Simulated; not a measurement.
# F8Ag2Na2O, a composed functional: a self-consistent calculation at fixed positions

Program: an electronic-structure code (development build), plane waves with its own PAW datasets. The cell is a crystal's, with a point defect. It was generated, and needn't be a real material.

## Input

Lengths are in Å, energies in eV and positions fractional. Keys for the starting density, mixing and convergence are left out.

```yaml
crystal:
  lattice:
    - [0.109369, 5.466595, 0.033607]
    - [5.61325, 0.109369, -0.000218]
    - [2.861518, 2.755953, -5.241118]
  atoms:
    - { symbol: F, position: [0.785831, 0.294387, 0.752754] }
    - { symbol: F, position: [0.294225, 0.462179, 0.741885] }
    - { symbol: F, position: [0.45562, 0.961031, 0.741866] }
    - { symbol: F, position: [0.942307, 0.785283, 0.756774] }
    - { symbol: F, position: [0.693572, 0.548975, 0.256247] }
    - { symbol: F, position: [0.195452, 0.694981, 0.264787] }
    - { symbol: F, position: [0.049329, 0.204311, 0.251186] }
    - { symbol: F, position: [0.542412, 0.054162, 0.260893] }
    - { symbol: Ag, position: [0.483003, 0.992308, 0.997196] }
    - { symbol: Ag, position: [0.002841, 0.501424, 0.004086] }
    - { symbol: Na, position: [0.251431, 0.249989, 0.506776] }
    - { symbol: Na, position: [0.743097, 0.738207, 0.494492] }
    - { symbol: O, position: [0.599879, 0.594331, 0.08801] }
kpoints:
  mp_grid: { grid: [4, 4, 4], shift: [0.5, 0.5, 0.0] }
magnetization:
  spin_polarized: false
scf:
  occupations: { method: fermi_dirac }
  lower_state_search: "off"
hamiltonian:
  pseudopotentials: { kind: paw }
  xc: { exchange: { rpw86: 0.47, rpbe: 0.53 }, correlation: pbesol }
total_charge: 2
basis:
  ecutwfc: 420
```

## Result

- Free energy: -25321.7231 eV per cell, -1947.8249 eV per atom (its zero depends on the PAW datasets)
- Energy extrapolated to zero smearing: -25321.5817 eV per cell
- Valence electrons: 116
- k-points at the start of the run: 32
- Spin: not polarised

Electrons near each atom are the smooth valence density's integral over a sphere (radii in Å: F 0.96, Ag 1.40, Na 1.40, O 0.95). The spheres may overlap, only waves up to 11 Å⁻¹ are summed, and the values aren't ionic charges.

| Atom | Electrons |
|---|---|
| F 1 | 6.61 |
| F 2 | 6.62 |
| F 3 | 6.67 |
| F 4 | 6.63 |
| F 5 | 6.87 |
| F 6 | 6.63 |
| F 7 | 6.64 |
| F 8 | 6.57 |
| Ag 9 | 18.48 |
| Ag 10 | 18.82 |
| Na 11 | 8.29 |
| Na 12 | 8.26 |
| O 13 | 5.64 |

Long-wave Fourier components of the smooth valence density, as its integral over the cell times exp(-iG·r), in electrons:

| h k l | d, Å | Re | Im |
|---|---|---|---|
| 0 0 1 | 5.258 | 19.1 | -2.58 |
| 0 1 1 | 4.950 | -1.52 | 5.82 |
| 0 1 0 | 4.949 | -5.40 | 3.43 |
| 1 0 0 | 4.872 | -5.08 | 1.16 |
| 1 0 1 | 4.824 | -1.03 | 2.60 |
| 1 1 1 | 3.994 | -25.5 | -6.32 |
| 1 -1 0 | 3.839 | -20.1 | -1.42 |
| 1 1 0 | 3.193 | -38.3 | -5.06 |
| 1 1 2 | 3.167 | -41.7 | -5.77 |
| 1 -1 -1 | 3.114 | -34.5 | 1.92 |
| 1 -1 1 | 3.087 | -33.8 | -3.48 |
| 0 1 2 | 2.973 | -1.65 | 6.31 |
| 0 1 -1 | 2.972 | -3.73 | 0.26 |
| 1 0 -1 | 2.967 | -2.43 | 0.44 |

This state isn't known to be the ground state.
